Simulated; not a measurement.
# GeAg2S4Ba, r2SCAN: a self-consistent calculation at fixed positions

Program: an electronic-structure code (development build), plane waves with its own PAW datasets. The cell is strained, with displaced atoms. It was generated, and needn't be a real material.

## Input

Lengths are in Å, energies in eV and positions fractional. Keys for the starting density, mixing and convergence are left out.

```yaml
crystal:
  lattice:
    - [-3.479414, 3.371952, 3.924131]
    - [3.478629, -3.561046, 4.084512]
    - [3.454531, 3.536163, -4.08518]
  atoms:
    - { symbol: Ge, position: [0.505081, 0.5477, 0.019158] }
    - { symbol: Ag, position: [0.740979, 0.231123, 0.483624] }
    - { symbol: Ag, position: [0.257365, 0.742104, 0.485465] }
    - { symbol: S, position: [0.537436, 0.534592, 0.392111] }
    - { symbol: S, position: [0.44739, 0.849176, 0.012681] }
    - { symbol: S, position: [0.153464, 0.1503, 0.60344] }
    - { symbol: S, position: [0.837986, 0.464561, 0.005621] }
    - { symbol: Ba, position: [0.021422, 0.028508, 0.028255] }
kpoints:
  mp_grid: { grid: [4, 4, 4], shift: [0.0, 0.0, 0.5] }
magnetization:
  spin_polarized: false
scf:
  occupations: { method: fermi_dirac, width: 0.1351 }
  lower_state_search: "off"
hamiltonian:
  pseudopotentials: { kind: paw }
  xc: r2scan
basis:
  ecutwfc: 500
```

## Result

- Free energy: -29105.2324 eV per cell, -3638.1540 eV per atom (its zero depends on the PAW datasets)
- Energy extrapolated to zero smearing: -29105.2316 eV per cell
- Valence electrons: 86
- k-points at the start of the run: 32
- Spin: not polarised

Electrons near each atom are the smooth valence density's integral over a sphere (radii in Å: Ge 1.40, Ag 1.40, S 1.32, Ba 1.40). The spheres may overlap, only waves up to 11 Å⁻¹ are summed, and the values aren't ionic charges.

| Atom | Electrons |
|---|---|
| Ge 1 | 13.26 |
| Ag 2 | 18.02 |
| Ag 3 | 18.00 |
| S 4 | 5.35 |
| S 5 | 5.56 |
| S 6 | 5.32 |
| S 7 | 5.35 |
| Ba 8 | 7.32 |

Long-wave Fourier components of the smooth valence density, as the integral over the cell of the density times exp(-iG·r), in electrons:

| h k l | d, Å | Re | Im |
|---|---|---|---|
| 0 1 -1 | 5.352 | -9.79 | 2.64 |
| 1 0 -1 | 5.241 | -7.36 | -0.94 |
| 0 1 0 | 5.239 | -7.46 | 2.38 |
| 1 0 0 | 5.109 | -10.9 | -0.80 |
| 1 -1 0 | 4.909 | -12.3 | 5.11 |
| 0 0 1 | 4.874 | -12.4 | -6.23 |
| 1 1 -1 | 4.001 | -18.6 | -3.00 |
| 1 -1 -1 | 3.466 | 30.8 | -0.67 |
| 1 -1 1 | 3.451 | 32.0 | 1.30 |
| 0 2 -1 | 3.153 | 37.6 | 5.94 |
| 1 1 -2 | 3.144 | 39.9 | -13.5 |
| 2 0 -1 | 3.052 | 37.3 | 7.26 |
| 1 1 0 | 3.043 | 37.6 | -10.8 |
| 1 -2 1 | 2.931 | -3.34 | 1.29 |

This state isn't known to be the ground state.
